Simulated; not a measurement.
# Ca, PBE: a self-consistent calculation at fixed positions

Program: an electronic-structure code (development build), plane waves with its own PAW datasets. The system is an isolated atom, molecule or cluster in a periodic box.

## Input

Lengths are in Å, energies in eV and positions fractional. Keys for the starting density, mixing and convergence are left out.

```yaml
crystal:
  lattice:
    - [5.524636, 0.0, 0.0]
    - [0.0, 7.277356, 0.0]
    - [0.0, 0.0, 5.499709]
  atoms:
    - { symbol: Ca, position: [0.394603, 0.528557, 0.310817] }
kpoints:
  mp_grid: { grid: [1, 1, 1], shift: [0.0, 0.0, 0.0] }
magnetization:
  spin_polarized: false
scf:
  occupations: { method: fermi_dirac }
  lower_state_search: "off"
hamiltonian:
  pseudopotentials: { kind: paw }
  xc: pbe
basis:
  ecutwfc: 420
```

## Result

- Free energy: -1816.6314 eV per cell, -1816.6314 eV per atom (its zero depends on the PAW datasets)
- Energy extrapolated to zero smearing: -1816.6313 eV per cell
- Valence electrons: 10
- k-points at the start of the run: 1
- Spin: not polarised

Electrons near each atom are the smooth valence density's integral over a sphere (radii in Å: Ca 1.40). The spheres may overlap, only waves up to 11 Å⁻¹ are summed, and the values aren't ionic charges.

| Atom | Electrons |
|---|---|
| Ca 1 | 8.14 |

Long-wave Fourier components of the smooth valence density, as its integral over the cell times exp(-iG·r), in electrons:

| h k l | d, Å | Re | Im |
|---|---|---|---|
| 0 1 0 | 7.277 | -8.41 | 1.53 |
| 1 0 0 | 5.525 | -5.98 | -4.66 |
| 0 0 1 | 5.500 | -2.82 | -7.01 |
| 1 1 0 | 4.400 | 6.15 | 3.22 |
| 1 -1 0 | 4.400 | 4.63 | 5.18 |
| 0 1 1 | 4.388 | 3.69 | 5.86 |
| 0 1 -1 | 4.388 | 1.39 | -6.79 |
| 1 0 1 | 3.898 | -1.79 | 6.21 |
| 1 0 -1 | 3.898 | 5.59 | -3.25 |
| 0 2 0 | 3.639 | 6.03 | -2.26 |
| 1 1 1 | 3.436 | 0.61 | -6.02 |
| 1 1 -1 | 3.436 | -4.60 | 3.92 |
| 1 -1 1 | 3.436 | 2.68 | -5.42 |
| 1 -1 -1 | 3.436 | -5.68 | 2.06 |

This state isn't known to be the ground state.
